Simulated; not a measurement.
# Ca4Hg2Al4, LDA with spin-orbit coupling: a self-consistent calculation at fixed positions

Program: an electronic-structure code (development build), plane waves with its own PAW datasets. The cell is a known structure type with other elements put in, then strained and with its atoms displaced. It was generated, and needn't be a real material.

## Input

Lengths are in Å, energies in eV and positions fractional. Keys for the starting density, mixing and convergence are left out.

```yaml
crystal:
  lattice:
    - [4.175648, -0.030623, -0.013944]
    - [2.146498, -8.099618, -0.015545]
    - [0.023415, -0.007514, -6.968395]
  atoms:
    - { symbol: Ca, position: [0.317749, 0.396488, 0.43189] }
    - { symbol: Ca, position: [0.709131, 0.594319, 0.926136] }
    - { symbol: Ca, position: [0.471691, 0.070635, 0.775481] }
    - { symbol: Ca, position: [0.537595, 0.936787, 0.271455] }
    - { symbol: Hg, position: [0.101836, 0.804586, 0.604633] }
    - { symbol: Hg, position: [0.909169, 0.19317, 0.09942] }
    - { symbol: Al, position: [0.06042, 0.87799, 0.976922] }
    - { symbol: Al, position: [0.938964, 0.125997, 0.481688] }
    - { symbol: Al, position: [0.321801, 0.363041, 0.008683] }
    - { symbol: Al, position: [0.679146, 0.639637, 0.5031] }
kpoints:
  mp_grid: { grid: [5, 3, 3], shift: [0.0, 0.5, 0.0] }
magnetization:
  noncollinear: true
  spin_orbit: true
scf:
  occupations: { method: fermi_dirac }
hamiltonian:
  pseudopotentials: { kind: paw_fr }
  xc: lda
basis:
  ecutwfc: 420
```

## Result

- Free energy: -36266.0089 eV per cell, -3626.6009 eV per atom (its zero depends on the PAW datasets)
- Energy extrapolated to zero smearing: -36265.8789 eV per cell
- Valence electrons: 92
- k-points at the start of the run: 23
- Spin: spinor wavefunctions, with every site's spin moment under 0.01 μB

Electrons near each atom are the smooth valence density's integral over a sphere (radii in Å: Ca 1.40, Hg 1.40, Al 1.40). The spheres may overlap, only waves up to 11 Å⁻¹ are summed, and the values aren't ionic charges.

| Atom | Electrons |
|---|---|
| Ca 1 | 8.53 |
| Ca 2 | 8.53 |
| Ca 3 | 8.62 |
| Ca 4 | 8.61 |
| Hg 5 | 18.85 |
| Hg 6 | 18.86 |
| Al 7 | 2.10 |
| Al 8 | 2.09 |
| Al 9 | 2.16 |
| Al 10 | 2.14 |

Long-wave Fourier components of the smooth valence density, as its integral over the cell times exp(-iG·r), in electrons:

| h k l | d, Å | Re | Im |
|---|---|---|---|
| 0 1 0 | 8.084 | 14.9 | -0.74 |
| 0 0 1 | 6.968 | 0.43 | 0.72 |
| 0 1 1 | 5.283 | -16.8 | -18.8 |
| 0 1 -1 | 5.273 | 17.4 | -18.0 |
| 1 1 0 | 4.057 | 8.74 | 0.24 |
| 0 2 0 | 4.042 | -9.93 | -0.51 |
| 1 0 0 | 4.028 | 8.01 | -0.07 |
| 1 1 1 | 3.517 | -7.92 | -20.8 |
| 0 2 1 | 3.499 | 4.14 | -23.6 |
| 1 0 1 | 3.497 | 8.41 | 21.1 |
| 1 1 -1 | 3.495 | 6.23 | -21.6 |
| 0 2 -1 | 3.493 | -2.72 | -22.6 |
| 0 0 2 | 3.484 | 7.25 | -13.0 |
| 1 0 -1 | 3.479 | -5.50 | 20.5 |

This state isn't known to be the ground state.
